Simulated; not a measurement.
# TaCuN2, HSE06: a self-consistent calculation at fixed positions

Program: an electronic-structure code (development build), plane waves with its own PAW datasets. The cell matches entry 4030363 of the Crystallography Open Database, at 0.995 times its volume per atom.

## Input

Lengths are in Å, energies in eV and positions fractional. Keys for the starting density, mixing and convergence are left out.

```yaml
crystal:
  lattice:
    - [1.5654372, 0.90381036, 5.80316954]
    - [-1.5654372, 0.90381036, 5.80316954]
    - [0.0, -1.80761073, 5.80316954]
  atoms:
    - { symbol: Ta, position: [0.5, 0.5, 0.5] }
    - { symbol: Cu, position: [0.0, 0.0, 0.0], spin: 1.0 }
    - { symbol: "N", position: [0.119, 0.119, 0.119] }
    - { symbol: "N", position: [0.881, 0.881, 0.881] }
kpoints:
  mp_grid: { grid: [4, 4, 4], shift: [0, 0, 0] }
magnetization:
  spin_polarized: true
scf:
  occupations: { method: methfessel_paxton, width: 0.0109 }
hamiltonian:
  pseudopotentials: { kind: paw }
  xc: hse06
basis:
  ecutwfc: 420
```

## Result

The hybrid ran on the mesh above. Its free energy and density were then corrected to a 7×7×7 mesh, by adding the change that a PBE run showed between the two meshes.

- Free energy: -17325.6493 eV per cell, -4331.4123 eV per atom (its zero depends on the PAW datasets)
- Valence electrons: 42
- k-points at the start of the run: 13
- Spin: collinear, with every site's spin moment under 0.01 μB

Electrons near each atom are the smooth valence density's integral over a sphere (radii in Å: Ta 1.40, Cu 1.40, N 1.02). The spheres may overlap, only waves up to 11 Å⁻¹ are summed, and the values aren't ionic charges.

| Atom | Electrons |
|---|---|
| Ta 1 | 12.18 |
| Cu 2 | 18.39 |
| N 3 | 5.26 |
| N 4 | 5.26 |

Long-wave Fourier components of the smooth valence density, as its integral over the cell times exp(-iG·r), in electrons:

| h k l | d, Å | Re | Im |
|---|---|---|---|
| 1 1 1 | 5.803 | 1.34 | 0.00 |
| 2 2 2 | 2.902 | 19.1 | 0.00 |
| 0 1 0 | 2.679 | 12.9 | 0.00 |
| 1 0 0 | 2.679 | 12.9 | 0.00 |
| 0 0 1 | 2.679 | 12.9 | 0.00 |
| 0 1 1 | 2.589 | 19.3 | 0.00 |
| 1 0 1 | 2.589 | 19.3 | 0.00 |
| 1 1 0 | 2.589 | 19.3 | 0.00 |
| 1 1 2 | 2.301 | 11.9 | 0.00 |
| 1 2 1 | 2.301 | 11.9 | 0.00 |
| 2 1 1 | 2.301 | 11.9 | 0.00 |
| 1 2 2 | 2.139 | 4.14 | 0.00 |
| 2 1 2 | 2.139 | 4.14 | 0.00 |
| 2 2 1 | 2.139 | 4.14 | 0.00 |

This state isn't known to be the ground state.
